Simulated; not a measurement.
# PCuHf, HSE06: a self-consistent calculation at fixed positions

Program: an electronic-structure code (development build), plane waves with its own PAW datasets. The cell is strained, with displaced atoms. It was generated, and needn't be a real material.

## Input

Lengths are in Å, energies in eV and positions fractional. Keys for the starting density, mixing and convergence are left out.

```yaml
crystal:
  lattice:
    - [1.945421, 3.416844, 0.044197]
    - [-1.931941, 3.409062, 0.034426]
    - [0.015844, 0.073604, 6.259328]
  atoms:
    - { symbol: P, position: [0.360282, 0.325659, 0.218489] }
    - { symbol: Cu, position: [0.287106, 0.385519, 0.643146], spin: 1.0 }
    - { symbol: Hf, position: [0.992609, 0.956142, 0.014013] }
kpoints:
  mp_grid: { grid: [5, 5, 3], shift: [0, 0, 0] }
magnetization:
  spin_polarized: true
scf:
  occupations: { method: fermi_dirac, width: 0.0494 }
hamiltonian:
  pseudopotentials: { kind: paw }
  xc: hse06
basis:
  ecutwfc: 420
```

## Result

- Free energy: -23101.1789 eV per cell, -7700.3930 eV per atom (its zero depends on the PAW datasets)
- Energy extrapolated to zero smearing: -23101.1786 eV per cell
- Valence electrons: 50
- k-points at the start of the run: 38
- Spin: collinear, with every site's spin moment under 0.01 μB

Electrons near each atom are the smooth valence density's integral over a sphere (radii in Å: P 1.39, Cu 1.40, Hf 1.40). The spheres may overlap, only waves up to 11 Å⁻¹ are summed, and the values aren't ionic charges.

| Atom | Electrons |
|---|---|
| P 1 | 4.64 |
| Cu 2 | 18.06 |
| Hf 3 | 23.73 |

Long-wave Fourier components of the smooth valence density, as its integral over the cell times exp(-iG·r), in electrons:

| h k l | d, Å | Re | Im |
|---|---|---|---|
| 0 0 1 | 6.258 | 12.8 | 7.89 |
| 1 1 0 | 3.412 | 9.55 | 21.7 |
| 1 0 0 | 3.377 | 13.4 | -15.8 |
| 0 1 0 | 3.366 | 5.11 | -7.06 |
| 0 0 2 | 3.129 | 12.2 | -18.5 |
| 1 1 1 | 3.026 | 12.5 | -8.29 |
| 1 0 1 | 2.992 | 28.9 | 6.18 |
| 0 1 1 | 2.973 | 29.4 | 0.90 |
| 1 1 -1 | 2.967 | 28.3 | 4.02 |
| 0 1 -1 | 2.955 | 16.5 | 19.5 |
| 1 0 -1 | 2.952 | 8.93 | 12.3 |
| 1 1 2 | 2.333 | 27.3 | 4.75 |
| 1 0 2 | 2.313 | 2.87 | 4.57 |
| 0 1 2 | 2.300 | 8.11 | 13.2 |

This state isn't known to be the ground state.
